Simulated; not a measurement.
# Nb2F12Rb3, a composed functional: a self-consistent calculation at fixed positions

Program: an electronic-structure code (development build), plane waves with its own PAW datasets. The cell is a crystal's, with a point defect. It was generated, and needn't be a real material.

## Input

Lengths are in Å, energies in eV and positions fractional. Keys for the starting density, mixing and convergence are left out.

```yaml
crystal:
  lattice:
    - [2.923333, 5.08235, 0.007654]
    - [-2.924103, 5.089783, 4.64861]
    - [2.920851, -5.073927, 4.629189]
  atoms:
    - { symbol: Nb, position: [0.995543, 0.997265, 0.999975] }
    - { symbol: Nb, position: [0.990589, 0.507617, 0.493852] }
    - { symbol: F, position: [0.168852, 0.937287, 0.259451] }
    - { symbol: F, position: [0.151668, 0.445193, 0.745176] }
    - { symbol: F, position: [0.154826, 0.18023, 0.019817] }
    - { symbol: F, position: [0.154224, 0.682077, 0.525433] }
    - { symbol: F, position: [0.668177, 0.181356, 0.017821] }
    - { symbol: F, position: [0.683925, 0.68528, 0.514204] }
    - { symbol: F, position: [0.836541, 0.556811, 0.248153] }
    - { symbol: F, position: [0.850797, 0.049321, 0.736827] }
    - { symbol: F, position: [0.314788, 0.32446, 0.481531] }
    - { symbol: F, position: [0.319201, 0.828965, 0.982491] }
    - { symbol: F, position: [0.853066, 0.329167, 0.483234] }
    - { symbol: F, position: [0.838839, 0.826599, 0.979645] }
    - { symbol: Rb, position: [0.338395, 0.996004, 0.671252] }
    - { symbol: Rb, position: [0.653946, 0.004675, 0.336184] }
    - { symbol: Rb, position: [0.665996, 0.501156, 0.835952] }
kpoints:
  mp_grid: { grid: [4, 3, 3], shift: [0.0, 0.0, 0.0] }
magnetization:
  spin_polarized: false
scf:
  occupations: { method: gaussian, width: 0.1333 }
  lower_state_search: "off"
hamiltonian:
  pseudopotentials: { kind: paw }
  xc: { exchange: r2scan, correlation: pbe }
total_charge: -2
basis:
  ecutwfc: 500
```

## Result

- Free energy: -28677.0734 eV per cell, -1686.8867 eV per atom (its zero depends on the PAW datasets)
- Energy extrapolated to zero smearing: -28677.0351 eV per cell
- Valence electrons: 139
- k-points at the start of the run: 19
- Spin: not polarised

Electrons near each atom are the smooth valence density's integral over a sphere (radii in Å: Nb 1.40, F 0.96, Rb 1.40). The spheres may overlap, only waves up to 11 Å⁻¹ are summed, and the values aren't ionic charges.

| Atom | Electrons |
|---|---|
| Nb 1 | 13.31 |
| Nb 2 | 14.04 |
| F 3 | 6.87 |
| F 4 | 6.90 |
| F 5 | 6.85 |
| F 6 | 6.89 |
| F 7 | 6.85 |
| F 8 | 6.91 |
| F 9 | 6.94 |
| F 10 | 6.87 |
| F 11 | 6.87 |
| F 12 | 6.88 |
| F 13 | 6.92 |
| F 14 | 6.90 |
| Rb 15 | 7.52 |
| Rb 16 | 7.52 |
| Rb 17 | 7.51 |

Long-wave Fourier components of the smooth valence density, as its integral over the cell times exp(-iG·r), in electrons:

| h k l | d, Å | Re | Im |
|---|---|---|---|
| 0 1 0 | 6.851 | 7.76 | 1.35 |
| 0 0 1 | 6.835 | -4.55 | 6.27 |
| 1 1 -1 | 5.082 | 29.9 | -6.06 |
| 1 0 0 | 5.068 | 27.2 | 5.75 |
| 0 1 -1 | 5.067 | 29.0 | 3.99 |
| 1 1 0 | 4.962 | -5.00 | -5.96 |
| 1 0 -1 | 4.950 | -4.56 | 4.22 |
| 0 1 1 | 4.639 | 34.2 | -5.44 |
| 1 2 -1 | 3.552 | -3.20 | 5.30 |
| 1 1 -2 | 3.544 | 2.17 | 2.13 |
| 1 -1 0 | 3.538 | -3.11 | -5.68 |
| 1 0 1 | 3.538 | 3.44 | 0.95 |
| 1 2 0 | 3.432 | 30.0 | 5.32 |
| 0 2 0 | 3.425 | 18.6 | 1.80 |

This state isn't known to be the ground state.
